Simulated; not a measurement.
# Th, a composed functional: a self-consistent calculation at fixed positions

Program: an electronic-structure code (development build), plane waves with its own PAW datasets. The cell is a known structure type with other elements put in, then strained and with its atoms displaced. It was generated, and needn't be a real material.

## Input

Lengths are in Å, energies in eV and positions fractional. Keys for the starting density, mixing and convergence are left out.

```yaml
crystal:
  lattice:
    - [-0.001506, 2.697152, 2.564925]
    - [2.619117, -0.000899, 2.564317]
    - [2.656378, 2.733806, -0.03816]
  atoms:
    - { symbol: Th, position: [0.042072, 0.941369, 0.995794] }
kpoints:
  mp_grid: { grid: [6, 6, 6], shift: [0.5, 0.5, 0.5] }
magnetization:
  spin_polarized: false
scf:
  occupations: { method: fermi_dirac }
  lower_state_search: "off"
hamiltonian:
  pseudopotentials: { kind: paw }
  xc: { exchange: r2scan, correlation: pbesol }
basis:
  ecutwfc: 500
```

## Result

- Free energy: -13260.1124 eV per cell, -13260.1124 eV per atom (its zero depends on the PAW datasets)
- Energy extrapolated to zero smearing: -13260.0885 eV per cell
- Valence electrons: 12
- k-points at the start of the run: 108
- Spin: not polarised

Electrons near each atom are the smooth valence density's integral over a sphere (radii in Å: Th 1.40). The spheres may overlap, only waves up to 11 Å⁻¹ are summed, and the values aren't ionic charges.

| Atom | Electrons |
|---|---|
| Th 1 | 8.51 |

Long-wave Fourier components of the smooth valence density, as its integral over the cell times exp(-iG·r), in electrons:

| h k l | d, Å | Re | Im |
|---|---|---|---|
| 0 0 1 | 3.097 | 3.93 | 0.10 |
| 1 0 0 | 3.041 | 3.66 | -0.99 |
| 0 1 0 | 3.039 | 3.53 | 1.36 |
| 1 1 1 | 3.037 | 3.74 | 0.49 |
| 1 0 1 | 2.716 | 2.87 | -0.70 |
| 0 1 1 | 2.638 | 2.54 | 1.06 |
| 1 1 0 | 2.583 | 2.60 | 0.27 |
| 1 1 2 | 1.905 | 0.85 | 0.14 |
| 0 1 -1 | 1.885 | 0.74 | 0.27 |
| 1 -1 0 | 1.880 | 0.63 | -0.46 |
| 1 0 -1 | 1.859 | 0.69 | -0.20 |
| 2 1 1 | 1.859 | 0.72 | -0.10 |
| 1 2 1 | 1.832 | 0.57 | 0.31 |
| 1 0 2 | 1.640 | 0.07 | -0.01 |

This state isn't known to be the ground state.
